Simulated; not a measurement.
# Sc2Si4, HSE06: a self-consistent calculation at fixed positions

Program: an electronic-structure code (development build), plane waves with its own PAW datasets. The cell is strained, with displaced atoms. It was generated, and needn't be a real material.

## Input

Lengths are in Å, energies in eV and positions fractional. Keys for the starting density, mixing and convergence are left out.

```yaml
crystal:
  lattice:
    - [5.612129, 3.153908, 0.019543]
    - [-1.859176, 3.13393, -0.000354]
    - [0.010538, 0.005651, 3.883204]
  atoms:
    - { symbol: Sc, position: [0.999746, 0.017235, 0.082504] }
    - { symbol: Sc, position: [0.525052, 0.52157, 0.943174] }
    - { symbol: Si, position: [0.158916, 0.573861, 0.51285] }
    - { symbol: Si, position: [0.653792, 0.107149, 0.495018] }
    - { symbol: Si, position: [0.294482, 0.99153, 0.516661] }
    - { symbol: Si, position: [0.821762, 0.510676, 0.44219] }
kpoints:
  mp_grid: { grid: [2, 4, 3], shift: [0, 0, 0] }
magnetization:
  spin_polarized: false
scf:
  occupations: { method: fermi_dirac, width: 0.0577 }
hamiltonian:
  pseudopotentials: { kind: paw }
  xc: hse06
basis:
  ecutwfc: 420
```

## Result

The hybrid ran on the mesh above. Its free energy and density were then corrected to a 3×5×5 mesh, by adding the change that a PBE run showed between the two meshes.

- Free energy: -6812.3605 eV per cell, -1135.3934 eV per atom (its zero depends on the PAW datasets)
- Valence electrons: 38
- k-points at the start of the run: 14
- Spin: not polarised

Electrons near each atom are the smooth valence density's integral over a sphere (radii in Å: Sc 1.40, Si 1.40). The spheres may overlap, only waves up to 11 Å⁻¹ are summed, and the values aren't ionic charges.

| Atom | Electrons |
|---|---|
| Sc 1 | 9.84 |
| Sc 2 | 9.71 |
| Si 3 | 4.50 |
| Si 4 | 4.31 |
| Si 5 | 4.40 |
| Si 6 | 4.44 |

Long-wave Fourier components of the smooth valence density, as its integral over the cell times exp(-iG·r), in electrons:

| h k l | d, Å | Re | Im |
|---|---|---|---|
| 1 0 0 | 6.436 | 0.55 | 1.29 |
| 0 0 1 | 3.883 | 6.16 | -1.56 |
| 0 1 0 | 3.643 | -0.17 | 0.10 |
| 1 0 1 | 3.334 | -0.18 | -4.87 |
| 1 0 -1 | 3.316 | -0.93 | 7.32 |
| 2 0 0 | 3.218 | 9.88 | -2.87 |
| 1 -1 0 | 3.203 | 9.77 | -1.01 |
| 1 1 0 | 3.139 | 12.1 | -2.45 |
| 0 1 -1 | 2.657 | 0.34 | 4.74 |
| 0 1 1 | 2.657 | -0.91 | -4.31 |
| 2 0 1 | 2.485 | 11.3 | -1.96 |
| 1 -1 1 | 2.474 | 11.0 | 0.25 |
| 2 0 -1 | 2.470 | 9.69 | -0.35 |
| 1 -1 -1 | 2.467 | 10.6 | 1.73 |

This state isn't known to be the ground state.
